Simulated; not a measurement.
# Se13Li26, PBE: a self-consistent calculation at fixed positions

Program: an electronic-structure code (development build), plane waves with its own PAW datasets. The cell is a slab in vacuum. It was generated, and needn't be a real material.

## Input

Lengths are in Å, energies in eV and positions fractional. Keys for the starting density, mixing and convergence are left out.

```yaml
crystal:
  lattice:
    - [4.276247, 0.0, 0.0]
    - [-2.121687, 3.636453, 0.0]
    - [0.0, 0.0, 58.06468245]
  atoms:
    - { symbol: Se, position: [0.783867, 0.132563, 0.16274824] }
    - { symbol: Se, position: [0.496299, 0.481603, 0.22263958] }
    - { symbol: Se, position: [0.063311, 0.734961, 0.27539296] }
    - { symbol: Se, position: [0.728644, 0.055937, 0.33005043] }
    - { symbol: Se, position: [0.272643, 0.399879, 0.38617259] }
    - { symbol: Se, position: [0.986493, 0.659975, 0.44111159] }
    - { symbol: Se, position: [0.593542, 0.937745, 0.49660412] }
    - { symbol: Se, position: [0.245049, 0.243944, 0.55363457] }
    - { symbol: Se, position: [0.88692, 0.539699, 0.61311314] }
    - { symbol: Se, position: [0.420001, 0.772558, 0.66734167] }
    - { symbol: Se, position: [0.158788, 0.117313, 0.7238785] }
    - { symbol: Se, position: [0.737222, 0.326414, 0.78090895] }
    - { symbol: Se, position: [0.365832, 0.687967, 0.83683899] }
    - { symbol: Li, position: [0.452242, 0.50593, 0.17641451] }
    - { symbol: Li, position: [0.115944, 0.761857, 0.22799424] }
    - { symbol: Li, position: [0.688326, 0.025672, 0.28921331] }
    - { symbol: Li, position: [0.367193, 0.285979, 0.34361399] }
    - { symbol: Li, position: [0.993973, 0.679442, 0.40356525] }
    - { symbol: Li, position: [0.621695, 0.940255, 0.45710994] }
    - { symbol: Li, position: [0.24285, 0.320971, 0.51589326] }
    - { symbol: Li, position: [0.867505, 0.481963, 0.56995249] }
    - { symbol: Li, position: [0.533249, 0.855811, 0.62674137] }
    - { symbol: Li, position: [0.173424, 0.121706, 0.68318689] }
    - { symbol: Li, position: [0.815512, 0.384775, 0.73954397] }
    - { symbol: Li, position: [0.414933, 0.757897, 0.79925365] }
    - { symbol: Li, position: [0.025434, 0.01075, 0.85361153] }
    - { symbol: Li, position: [0.110257, 0.783238, 0.14638847] }
    - { symbol: Li, position: [0.778852, 0.143564, 0.20403618] }
    - { symbol: Li, position: [0.414357, 0.391, 0.25718997] }
    - { symbol: Li, position: [0.978735, 0.688711, 0.31364311] }
    - { symbol: Li, position: [0.704385, 0.995893, 0.37133172] }
    - { symbol: Li, position: [0.217273, 0.190293, 0.42558783] }
    - { symbol: Li, position: [0.02815, 0.600861, 0.48695052] }
    - { symbol: Li, position: [0.524274, 0.843784, 0.53595468] }
    - { symbol: Li, position: [0.132203, 0.151557, 0.59811724] }
    - { symbol: Li, position: [0.781122, 0.376373, 0.65416616] }
    - { symbol: Li, position: [0.479912, 0.800167, 0.70785732] }
    - { symbol: Li, position: [0.053498, 0.024474, 0.76576088] }
    - { symbol: Li, position: [0.717582, 0.430669, 0.82464026] }
kpoints:
  mp_grid: { grid: [5, 5, 1], shift: [0.0, 0.0, 0.0] }
magnetization:
  spin_polarized: false
scf:
  occupations: { method: fermi_dirac, width: 0.0133 }
  lower_state_search: "off"
hamiltonian:
  pseudopotentials: { kind: paw }
  xc: pbe
efield:
  axis: 3
  dipole_correction: true
basis:
  ecutwfc: 420
```

## Result

- Free energy: -76463.2874 eV per cell, -1960.5971 eV per atom (its zero depends on the PAW datasets)
- Energy extrapolated to zero smearing: -76463.2874 eV per cell
- Valence electrons: 286
- k-points at the start of the run: 13
- Spin: not polarised

Electrons near each atom are the smooth valence density's integral over a sphere (radii in Å: Se 1.40, Li 1.40). The spheres may overlap, only waves up to 11 Å⁻¹ are summed, and the values aren't ionic charges.

| Atom | Electrons |
|---|---|
| Se 1 | 15.15 |
| Se 2 | 15.25 |
| Se 3 | 15.17 |
| Se 4 | 15.21 |
| Se 5 | 15.20 |
| Se 6 | 15.24 |
| Se 7 | 15.25 |
| Se 8 | 15.20 |
| Se 9 | 15.20 |
| Se 10 | 15.22 |
| Se 11 | 15.18 |
| Se 12 | 15.17 |
| Se 13 | 15.18 |
| Li 14 | 2.82 |
| Li 15 | 2.95 |
| Li 16 | 2.97 |
| Li 17 | 2.89 |
| Li 18 | 3.20 |
| Li 19 | 2.95 |
| Li 20 | 3.06 |
| Li 21 | 2.83 |
| Li 22 | 2.95 |
| Li 23 | 2.98 |
| Li 24 | 2.89 |
| Li 25 | 3.10 |
| Li 26 | 2.59 |
| Li 27 | 2.58 |
| Li 28 | 2.87 |
| Li 29 | 3.27 |
| Li 30 | 3.05 |
| Li 31 | 3.04 |
| Li 32 | 3.16 |
| Li 33 | 3.05 |
| Li 34 | 2.98 |
| Li 35 | 2.83 |
| Li 36 | 2.97 |
| Li 37 | 2.91 |
| Li 38 | 2.86 |
| Li 39 | 2.91 |

Long-wave Fourier components of the smooth valence density, as its integral over the cell times exp(-iG·r), in electrons:

| h k l | d, Å | Re | Im |
|---|---|---|---|
| 0 0 1 | 58.065 | -93.5 | -1.31 |
| 0 0 2 | 29.032 | -63.1 | 1.54 |
| 0 0 3 | 19.355 | -22.8 | -0.02 |
| 0 0 4 | 14.516 | 8.07 | 0.49 |
| 0 0 5 | 11.613 | 21.7 | -3.53 |
| 0 0 6 | 9.677 | 22.2 | 1.73 |
| 0 0 7 | 8.295 | 6.76 | 3.36 |
| 0 0 8 | 7.258 | -6.50 | -2.47 |
| 0 0 9 | 6.452 | -17.8 | 1.18 |
| 0 0 10 | 5.806 | -16.4 | -5.33 |
| 0 0 11 | 5.279 | -3.35 | 3.29 |
| 0 0 12 | 4.839 | 12.7 | 4.92 |
| 0 0 13 | 4.466 | 24.7 | -4.09 |
| 0 0 14 | 4.147 | 14.2 | -0.85 |

This state isn't known to be the ground state.
